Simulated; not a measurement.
# Nd2Bi2, PBE: a self-consistent calculation at fixed positions

Program: an electronic-structure code (development build), plane waves with its own PAW datasets. The cell matches entry 9008686 of the Crystallography Open Database, at 0.976 times its volume per atom.

## Input

Lengths are in Å, energies in eV and positions fractional. Keys for the starting density, mixing and convergence are left out.

```yaml
crystal:
  lattice:
    - [0.0, 3.18631296, 3.18631296]
    - [6.37262592, 0.0, 6.37262592]
    - [3.18631296, 3.18631296, 0.0]
  atoms:
    - { symbol: Nd, position: [0.0, 0.0, 0.0], spin: 3.0 }
    - { symbol: Nd, position: [0.0, 0.5, 0.0], spin: -3.0 }
    - { symbol: Bi, position: [0.5, 0.25, 0.5], spin: 0.0 }
    - { symbol: Bi, position: [0.5, 0.75, 0.5], spin: 0.0 }
kpoints:
  mp_grid: { grid: [5, 3, 5], shift: [0.0, 0.5, 0.0] }
magnetization:
  spin_polarized: true
scf:
  occupations: { method: methfessel_paxton, width: 0.0852 }
hamiltonian:
  pseudopotentials: { kind: paw }
  xc: pbe
basis:
  ecutwfc: 420
```

## Result

- Free energy: -39458.5269 eV per cell, -9864.6317 eV per atom (its zero depends on the PAW datasets)
- Energy extrapolated to zero smearing: -39458.5303 eV per cell
- Valence electrons: 58
- k-points at the start of the run: 38 (the crystal's symmetry wasn't imposed)
- Spin: collinear
- Total spin moment of the cell: about 0.0 μB

Electrons near each atom are the smooth valence density's integral over a sphere (radii in Å: Nd 1.40, Bi 1.40). The spheres may overlap, only waves up to 11 Å⁻¹ are summed, and the values aren't ionic charges. The spin moments are the program's own, from other spheres that don't overlap.

| Atom | Electrons | Spin moment, μB |
|---|---|---|
| Nd 1 | 11.54 | 3.24 |
| Nd 2 | 11.54 | -3.24 |
| Bi 3 | 13.08 | 0.00 |
| Bi 4 | 13.08 | 0.00 |

Long-wave Fourier components of the smooth valence density, as its integral over the cell times exp(-iG·r), in electrons:

| h k l | d, Å | Re | Im |
|---|---|---|---|
| 0 0 1 | 3.679 | -3.00 | 0.00 |
| 0 2 0 | 3.679 | -2.99 | 0.00 |
| 1 0 0 | 3.679 | -3.00 | 0.00 |
| 1 2 1 | 3.679 | -2.99 | 0.00 |
| 0 2 1 | 3.186 | 30.9 | 0.00 |
| 1 0 1 | 3.186 | 30.9 | 0.00 |
| 1 2 0 | 3.186 | 30.9 | 0.00 |
| 0 2 -1 | 2.253 | 19.0 | 0.00 |
| 1 0 -1 | 2.253 | 19.0 | 0.00 |
| 1 2 2 | 2.253 | 19.1 | 0.00 |
| 1 4 1 | 2.253 | 19.0 | 0.00 |
| 1 -2 0 | 2.253 | 19.0 | 0.00 |
| 2 2 1 | 2.253 | 19.1 | 0.00 |
| 1 2 -1 | 1.921 | -2.07 | 0.00 |

This state isn't known to be the ground state. An open f shell has many self-consistent states, and a run often ends in a higher one.
